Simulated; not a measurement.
# Bi4Si4Gd2, PBE: a self-consistent calculation at fixed positions

Program: an electronic-structure code (development build), plane waves with its own PAW datasets. The cell is a known structure type with other elements put in, at an estimated volume. It was generated, and needn't be a real material.

## Input

Lengths are in Å, energies in eV and positions fractional. Keys for the starting density, mixing and convergence are left out.

```yaml
crystal:
  lattice:
    - [4.40563097, 4.40563097, 0.0]
    - [-4.40563097, 4.40563097, 0.0]
    - [2.20281598, 2.20281598, -5.61263022]
  atoms:
    - { symbol: Bi, position: [0.0, 0.75, 0.5] }
    - { symbol: Bi, position: [0.5, 0.25, 0.5] }
    - { symbol: Bi, position: [0.0, 0.25, 0.5] }
    - { symbol: Bi, position: [0.5, 0.75, 0.5] }
    - { symbol: Si, position: [0.368, 0.0, 0.264] }
    - { symbol: Si, position: [0.868, 0.5, 0.264] }
    - { symbol: Si, position: [0.132, 0.5, 0.736] }
    - { symbol: Si, position: [0.632, 0.0, 0.736] }
    - { symbol: Gd, position: [0.0, 0.0, 0.0] }
    - { symbol: Gd, position: [0.5, 0.5, 0.0] }
kpoints:
  mp_grid: { grid: [4, 3, 3], shift: [0.0, 0.0, 0.5] }
magnetization:
  spin_polarized: true
scf:
  occupations: { method: cold, width: 0.0307 }
hamiltonian:
  pseudopotentials: { kind: paw }
  xc: pbe
basis:
  ecutwfc: 420
```

## Result

- Free energy: -70783.9414 eV per cell, -7078.3941 eV per atom (its zero depends on the PAW datasets)
- Energy extrapolated to zero smearing: -70783.9414 eV per cell
- Valence electrons: 112
- k-points at the start of the run: 14
- Spin: collinear
- Total spin moment of the cell: about 15.1 μB

Electrons near each atom are the smooth valence density's integral over a sphere (radii in Å: Bi 1.40, Si 1.40, Gd 1.40). The spheres may overlap, only waves up to 11 Å⁻¹ are summed, and the values aren't ionic charges. The spin moments are the program's own, from other spheres that don't overlap.

| Atom | Electrons | Spin moment, μB |
|---|---|---|
| Bi 1 | 13.26 | 0.01 |
| Bi 2 | 13.26 | 0.01 |
| Bi 3 | 13.26 | 0.01 |
| Bi 4 | 13.26 | 0.01 |
| Si 5 | 3.60 | 0.03 |
| Si 6 | 3.60 | 0.03 |
| Si 7 | 3.60 | 0.03 |
| Si 8 | 3.60 | 0.03 |
| Gd 9 | 15.68 | 7.08 |
| Gd 10 | 15.68 | 7.08 |

Long-wave Fourier components of the smooth valence density, as its integral over the cell times exp(-iG·r), in electrons:

| h k l | d, Å | Re | Im |
|---|---|---|---|
| 0 0 1 | 5.613 | -19.8 | 0.00 |
| 1 1 0 | 4.101 | 20.2 | 0.00 |
| 1 -1 0 | 4.101 | 20.2 | 0.00 |
| 1 1 1 | 4.101 | 20.2 | 0.00 |
| 1 -1 1 | 4.101 | 20.2 | 0.00 |
| 2 0 1 | 3.115 | -6.60 | 0.00 |
| 0 2 0 | 3.115 | -6.55 | 0.00 |
| 1 1 -1 | 2.852 | 22.9 | 0.00 |
| 1 -1 -1 | 2.852 | 22.9 | 0.00 |
| 1 1 2 | 2.852 | 22.9 | 0.00 |
| 1 -1 2 | 2.852 | 22.9 | 0.00 |
| 0 0 2 | 2.806 | 45.5 | 0.00 |
| 2 0 0 | 2.724 | 46.9 | 0.00 |
| 0 2 1 | 2.724 | 46.9 | 0.00 |

This state isn't known to be the ground state.
